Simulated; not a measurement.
# Rb3Br6Sc, a composed functional: a self-consistent calculation at fixed positions

Program: an electronic-structure code (development build), plane waves with its own PAW datasets. The cell is a known structure type with other elements put in, then strained and with its atoms displaced. It was generated, and needn't be a real material.

## Input

Lengths are in Å, energies in eV and positions fractional. Keys for the starting density, mixing and convergence are left out.

```yaml
crystal:
  lattice:
    - [-0.0487, 5.470153, 5.560561]
    - [5.381232, 0.038432, 5.473429]
    - [5.404356, 5.406144, 0.015308]
  atoms:
    - { symbol: Rb, position: [0.206098, 0.299122, 0.271628] }
    - { symbol: Rb, position: [0.750061, 0.708256, 0.735098] }
    - { symbol: Rb, position: [0.512196, 0.490876, 0.494499] }
    - { symbol: Br, position: [0.213148, 0.701939, 0.839479] }
    - { symbol: Br, position: [0.776922, 0.235388, 0.81013] }
    - { symbol: Br, position: [0.789122, 0.219781, 0.265223] }
    - { symbol: Br, position: [0.24875, 0.752923, 0.260691] }
    - { symbol: Br, position: [0.788346, 0.763991, 0.229211] }
    - { symbol: Br, position: [0.201339, 0.209888, 0.815182] }
    - { symbol: Sc, position: [0.030978, 0.971143, 0.999856] }
kpoints:
  mp_grid: { grid: [2, 2, 2], shift: [0, 0, 0] }
magnetization:
  spin_polarized: false
scf:
  occupations: { method: fermi_dirac }
hamiltonian:
  pseudopotentials: { kind: paw }
  xc:
    exchange: pbe
    correlation: pbe
    exx: [{ coeff: 0.382, omega: 1.125 }, { coeff: 0.059 }]
basis:
  ecutwfc: 420
```

## Result

The hybrid ran on the mesh above. Its free energy and density were then corrected to a 3×3×3 mesh, by adding the change that a PBE run showed between the two meshes.

- Free energy: -28673.4095 eV per cell, -2867.3409 eV per atom (its zero depends on the PAW datasets)
- Valence electrons: 80
- k-points at the start of the run: 8
- Spin: not polarised

Electrons near each atom are the smooth valence density's integral over a sphere (radii in Å: Rb 1.40, Br 1.40, Sc 1.40). The spheres may overlap, only waves up to 11 Å⁻¹ are summed, and the values aren't ionic charges.

| Atom | Electrons |
|---|---|
| Rb 1 | 7.45 |
| Rb 2 | 7.44 |
| Rb 3 | 7.63 |
| Br 4 | 6.25 |
| Br 5 | 6.22 |
| Br 6 | 6.19 |
| Br 7 | 6.22 |
| Br 8 | 6.22 |
| Br 9 | 6.28 |
| Sc 10 | 10.03 |

Long-wave Fourier components of the smooth valence density, as its integral over the cell times exp(-iG·r), in electrons:

| h k l | d, Å | Re | Im |
|---|---|---|---|
| 1 0 0 | 6.367 | 10.8 | -0.85 |
| 1 1 1 | 6.292 | 9.12 | -0.48 |
| 0 0 1 | 6.269 | 7.73 | -2.05 |
| 0 1 0 | 6.234 | -0.20 | 1.34 |
| 1 1 0 | 5.508 | 13.8 | -0.91 |
| 1 0 1 | 5.418 | 13.1 | -5.19 |
| 0 1 1 | 5.417 | 13.8 | 1.05 |
| 2 1 1 | 3.899 | 16.1 | 2.53 |
| 1 0 -1 | 3.888 | 17.3 | -2.85 |
| 1 -1 0 | 3.839 | 14.1 | 0.72 |
| 1 2 1 | 3.837 | 13.9 | -1.30 |
| 0 1 -1 | 3.827 | 14.8 | 1.99 |
| 1 1 2 | 3.822 | 16.5 | 6.57 |
| 2 1 0 | 3.342 | 1.76 | -0.95 |

This state isn't known to be the ground state.
